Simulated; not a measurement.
# O6Sr2CuTe, a composed functional: a self-consistent calculation at fixed positions

Program: an electronic-structure code (development build), plane waves with its own PAW datasets. The cell is strained, with displaced atoms. It was generated, and needn't be a real material.

## Input

Lengths are in Å, energies in eV and positions fractional. Keys for the starting density, mixing and convergence are left out.

```yaml
crystal:
  lattice:
    - [-0.096493, 5.66097, 0.172425]
    - [5.529549, -0.096493, 0.127626]
    - [2.617046, 2.647837, -3.928386]
  atoms:
    - { symbol: O, position: [0.186467, 0.297356, 0.010833] }
    - { symbol: O, position: [0.268693, 0.805514, 0.980552] }
    - { symbol: O, position: [0.821286, 0.707402, 0.939522] }
    - { symbol: O, position: [0.690068, 0.204551, 0.037154] }
    - { symbol: O, position: [0.233353, 0.23022, 0.459827] }
    - { symbol: O, position: [0.790161, 0.753069, 0.482521] }
    - { symbol: Sr, position: [0.748614, 0.191875, 0.576196] }
    - { symbol: Sr, position: [0.255933, 0.730852, 0.509417] }
    - { symbol: Cu, position: [0.023558, 0.043274, 0.978802] }
    - { symbol: Te, position: [0.420798, 0.44396, 0.060444] }
kpoints:
  mp_grid: { grid: [4, 4, 5], shift: [0.0, 0.5, 0.0] }
magnetization:
  spin_polarized: false
scf:
  occupations: { method: fermi_dirac }
  lower_state_search: "off"
hamiltonian:
  pseudopotentials: { kind: paw }
  xc: { exchange: rpw86, correlation: lda }
basis:
  ecutwfc: 420
```

## Result

- Free energy: -24508.5836 eV per cell, -2450.8584 eV per atom (its zero depends on the PAW datasets)
- Energy extrapolated to zero smearing: -24508.5253 eV per cell
- Valence electrons: 91
- k-points at the start of the run: 40
- Spin: not polarised

Electrons near each atom are the smooth valence density's integral over a sphere (radii in Å: O 0.95, Sr 1.40, Cu 1.40, Te 1.40). The spheres may overlap, only waves up to 11 Å⁻¹ are summed, and the values aren't ionic charges.

| Atom | Electrons |
|---|---|
| O 1 | 6.05 |
| O 2 | 5.70 |
| O 3 | 5.57 |
| O 4 | 5.74 |
| O 5 | 6.09 |
| O 6 | 5.58 |
| Sr 7 | 8.12 |
| Sr 8 | 8.11 |
| Cu 9 | 19.23 |
| Te 10 | 15.83 |

Long-wave Fourier components of the smooth valence density, as its integral over the cell times exp(-iG·r), in electrons:

| h k l | d, Å | Re | Im |
|---|---|---|---|
| 1 0 0 | 4.788 | 9.28 | -8.68 |
| 0 1 0 | 4.677 | 7.49 | -8.08 |
| 1 0 1 | 4.506 | 1.01 | -1.03 |
| 0 1 1 | 4.469 | 0.43 | -3.23 |
| 0 0 1 | 4.069 | 24.8 | 0.37 |
| 1 -1 0 | 4.024 | 22.9 | 3.69 |
| 1 1 1 | 3.878 | 22.1 | 1.75 |
| 1 1 0 | 2.925 | 17.7 | 4.18 |
| 1 -1 -1 | 2.876 | 18.8 | 4.35 |
| 1 -1 1 | 2.846 | 19.9 | -2.81 |
| 2 0 1 | 2.825 | 22.0 | -1.94 |
| 0 2 1 | 2.761 | 23.5 | 1.59 |
| 1 1 2 | 2.703 | 22.6 | -8.65 |
| 1 0 -1 | 2.509 | 9.94 | -10.5 |

This state isn't known to be the ground state.
